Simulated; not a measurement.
# Bi10Ti3, a composed functional: a self-consistent calculation at fixed positions

Program: an electronic-structure code (development build), plane waves with its own PAW datasets. The system is an isolated atom, molecule or cluster in a periodic box.

## Input

Lengths are in Å, energies in eV and positions fractional. Keys for the starting density, mixing and convergence are left out.

```yaml
crystal:
  lattice:
    - [16.373078, 0.0, 0.0]
    - [0.0, 16.373078, 0.0]
    - [0.0, 0.0, 16.373078]
  atoms:
    - { symbol: Bi, position: [0.5, 0.5, 0.5] }
    - { symbol: Ti, position: [0.433767789, 0.600480125, 0.416421539], spin: 1 }
    - { symbol: Ti, position: [0.620022601, 0.492945745, 0.416300787], spin: 1 }
    - { symbol: Bi, position: [0.686143059, 0.593361349, 0.5] }
    - { symbol: Bi, position: [0.36764733, 0.500064521, 0.332722326] }
    - { symbol: Bi, position: [0.313633435, 0.593361349, 0.5] }
    - { symbol: Bi, position: [0.673924744, 0.385475884, 0.5] }
    - { symbol: Bi, position: [0.487669931, 0.708079027, 0.5] }
    - { symbol: Bi, position: [0.566120458, 0.385346843, 0.332722326] }
    - { symbol: Bi, position: [0.55379039, 0.59342587, 0.332722326] }
    - { symbol: Ti, position: [0.247512976, 0.492945745, 0.416300787], spin: 1 }
    - { symbol: Bi, position: [0.379865646, 0.707949986, 0.332722326] }
    - { symbol: Bi, position: [0.301415119, 0.385475884, 0.5] }
kpoints:
  mp_grid: { grid: [1, 1, 1], shift: [0.0, 0.0, 0.0] }
magnetization:
  spin_polarized: true
scf:
  occupations: { method: fermi_dirac }
hamiltonian:
  pseudopotentials: { kind: paw }
  xc: { exchange: slater, correlation: pbe }
basis:
  ecutwfc: 420
```

## Result

- Free energy: -127136.1143 eV per cell, -9779.7011 eV per atom (its zero depends on the PAW datasets)
- Energy extrapolated to zero smearing: -127135.9518 eV per cell
- Valence electrons: 186
- k-points at the start of the run: 1
- Spin: collinear, with every site's spin moment under 0.01 μB

Electrons near each atom are the smooth valence density's integral over a sphere (radii in Å: Bi 1.40, Ti 1.40). The spheres may overlap, only waves up to 11 Å⁻¹ are summed, and the values aren't ionic charges.

| Atom | Electrons |
|---|---|
| Bi 1 | 13.11 |
| Ti 2 | 12.40 |
| Ti 3 | 12.08 |
| Bi 4 | 12.91 |
| Bi 5 | 13.15 |
| Bi 6 | 13.15 |
| Bi 7 | 12.92 |
| Bi 8 | 12.92 |
| Bi 9 | 12.92 |
| Bi 10 | 13.11 |
| Ti 11 | 11.42 |
| Bi 12 | 12.93 |
| Bi 13 | 12.95 |

Long-wave Fourier components of the smooth valence density, as its integral over the cell times exp(-iG·r), in electrons:

| h k l | d, Å | Re | Im |
|---|---|---|---|
| 0 0 1 | 16.373 | -147 | -68.4 |
| 0 1 0 | 16.373 | -139 | 29.4 |
| 1 0 0 | 16.373 | -119 | -20.5 |
| 0 1 1 | 11.578 | 125 | 29.6 |
| 0 1 -1 | 11.578 | 97.8 | -73.3 |
| 1 0 1 | 11.578 | 77.5 | 63.9 |
| 1 0 -1 | 11.578 | 103 | -35.8 |
| 1 1 0 | 11.578 | 99.4 | -14.1 |
| 1 -1 0 | 11.578 | 72.1 | 40.3 |
| 1 1 1 | 9.453 | -75.7 | -34.8 |
| 1 1 -1 | 9.453 | -70.1 | 58.8 |
| 1 -1 1 | 9.453 | -39.5 | -57.4 |
| 1 -1 -1 | 9.453 | -75.3 | -4.72 |
| 0 0 2 | 8.187 | 70.5 | 75.6 |

This state isn't known to be the ground state.
